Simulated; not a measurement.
# LuN, LDA: a self-consistent calculation at fixed positions

Program: an electronic-structure code (development build), plane waves with its own PAW datasets. The cell is a known structure type with other elements put in, at an estimated volume, with no exact symmetry. It was generated, and needn't be a real material.

## Input

Lengths are in Å, energies in eV and positions fractional. Keys for the starting density, mixing and convergence are left out.

```yaml
crystal:
  lattice:
    - [-0.00328486, 2.33791514, 2.34410959]
    - [2.33135238, -0.00150905, 2.34233378]
    - [2.32843183, 2.33321878, 0.0014115]
  atoms:
    - { symbol: Lu, position: [0.036315, 0.941681, 0.982332] }
    - { symbol: "N", position: [0.474782, 0.51916, 0.491108] }
kpoints:
  mp_grid: { grid: [7, 7, 7], shift: [0.0, 0.0, 0.5] }
magnetization:
  spin_polarized: false
scf:
  occupations: { method: fermi_dirac, width: 0.0781 }
  lower_state_search: "off"
hamiltonian:
  pseudopotentials: { kind: paw }
  xc: lda
basis:
  ecutwfc: 420
```

## Result

- Free energy: -14870.7687 eV per cell, -7435.3843 eV per atom (its zero depends on the PAW datasets)
- Energy extrapolated to zero smearing: -14870.7686 eV per cell
- Valence electrons: 30
- k-points at the start of the run: 172
- Spin: not polarised

Electrons near each atom are the smooth valence density's integral over a sphere (radii in Å: Lu 1.40, N 1.02). The spheres may overlap, only waves up to 11 Å⁻¹ are summed, and the values aren't ionic charges.

| Atom | Electrons |
|---|---|
| Lu 1 | 23.33 |
| N 2 | 4.94 |

Long-wave Fourier components of the smooth valence density, as its integral over the cell times exp(-iG·r), in electrons:

| h k l | d, Å | Re | Im |
|---|---|---|---|
| 1 0 0 | 2.702 | 12.6 | -4.16 |
| 0 1 0 | 2.699 | 11.9 | 6.18 |
| 1 1 1 | 2.697 | 12.5 | 3.68 |
| 0 0 1 | 2.695 | 12.9 | 1.61 |
| 1 1 0 | 2.342 | 17.1 | 2.10 |
| 1 0 1 | 2.336 | 17.0 | -1.10 |
| 0 1 1 | 2.332 | 15.5 | 6.43 |
| 2 1 1 | 1.655 | 11.2 | 0.55 |
| 0 1 -1 | 1.653 | 10.9 | 2.26 |
| 1 0 -1 | 1.653 | 10.7 | -3.15 |
| 1 -1 0 | 1.653 | 9.49 | -5.16 |
| 1 2 1 | 1.652 | 9.42 | 5.67 |
| 1 1 2 | 1.648 | 10.5 | 3.66 |
| 2 1 0 | 1.413 | 6.85 | -0.83 |

This state isn't known to be the ground state.
